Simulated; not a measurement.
# Co2Ir2Nd, PBE: a self-consistent calculation at fixed positions

Program: an electronic-structure code (development build), plane waves with its own PAW datasets. The cell is a known structure type with other elements put in, then strained and with its atoms displaced. It was generated, and needn't be a real material.

## Input

Lengths are in Å, energies in eV and positions fractional. Keys for the starting density, mixing and convergence are left out.

```yaml
crystal:
  lattice:
    - [0.04356, 3.964723, 0.000911]
    - [3.922837, 0.04356, -0.086152]
    - [2.100282, 2.002903, -5.348235]
  atoms:
    - { symbol: Co, position: [0.777899, 0.228044, 0.514474] }
    - { symbol: Co, position: [0.301105, 0.692145, 0.503339] }
    - { symbol: Ir, position: [0.361475, 0.43272, 0.253516] }
    - { symbol: Ir, position: [0.622632, 0.644087, 0.736485] }
    - { symbol: Nd, position: [0.99317, 0.031014, 2.9e-05] }
kpoints:
  mp_grid: { grid: [5, 5, 4], shift: [0.5, 0.0, 0.5] }
magnetization:
  spin_polarized: true
scf:
  occupations: { method: fermi_dirac }
hamiltonian:
  pseudopotentials: { kind: paw }
  xc: pbe
basis:
  ecutwfc: 420
```

## Result

- Free energy: -41452.7175 eV per cell, -8290.5435 eV per atom (its zero depends on the PAW datasets)
- Energy extrapolated to zero smearing: -41452.5692 eV per cell
- Valence electrons: 82
- k-points at the start of the run: 50
- Spin: collinear
- Total spin moment of the cell: about 1.4 μB

Electrons near each atom are the smooth valence density's integral over a sphere (radii in Å: Co 1.39, Ir 1.40, Nd 1.40). The spheres may overlap, only waves up to 11 Å⁻¹ are summed, and the values aren't ionic charges. The spin moments are the program's own, from other spheres that don't overlap.

| Atom | Electrons | Spin moment, μB |
|---|---|---|
| Co 1 | 17.37 | -0.99 |
| Co 2 | 17.67 | -0.42 |
| Ir 3 | 16.33 | -0.18 |
| Ir 4 | 16.37 | -0.19 |
| Nd 5 | 11.61 | 3.08 |

Long-wave Fourier components of the smooth valence density, as its integral over the cell times exp(-iG·r), in electrons:

| h k l | d, Å | Re | Im |
|---|---|---|---|
| 0 0 1 | 5.302 | -21.3 | 1.66 |
| 0 1 1 | 3.730 | -1.14 | 2.03 |
| 1 0 0 | 3.715 | -9.83 | 0.03 |
| 1 0 1 | 3.712 | -7.12 | -1.29 |
| 0 1 0 | 3.625 | -12.9 | 2.05 |
| 1 1 1 | 2.818 | -0.11 | -2.57 |
| 1 -1 0 | 2.757 | 2.01 | 17.9 |
| 0 1 2 | 2.684 | 16.0 | -4.31 |
| 0 0 2 | 2.651 | 11.6 | -3.72 |
| 1 0 -1 | 2.640 | 21.2 | -0.01 |
| 1 0 2 | 2.636 | 18.3 | 1.71 |
| 0 1 -1 | 2.569 | 17.4 | -3.41 |
| 1 1 2 | 2.521 | 24.4 | -2.85 |
| 1 -1 -1 | 2.478 | 21.4 | -9.13 |

This state isn't known to be the ground state. An open f shell has many self-consistent states, and a run often ends in a higher one.
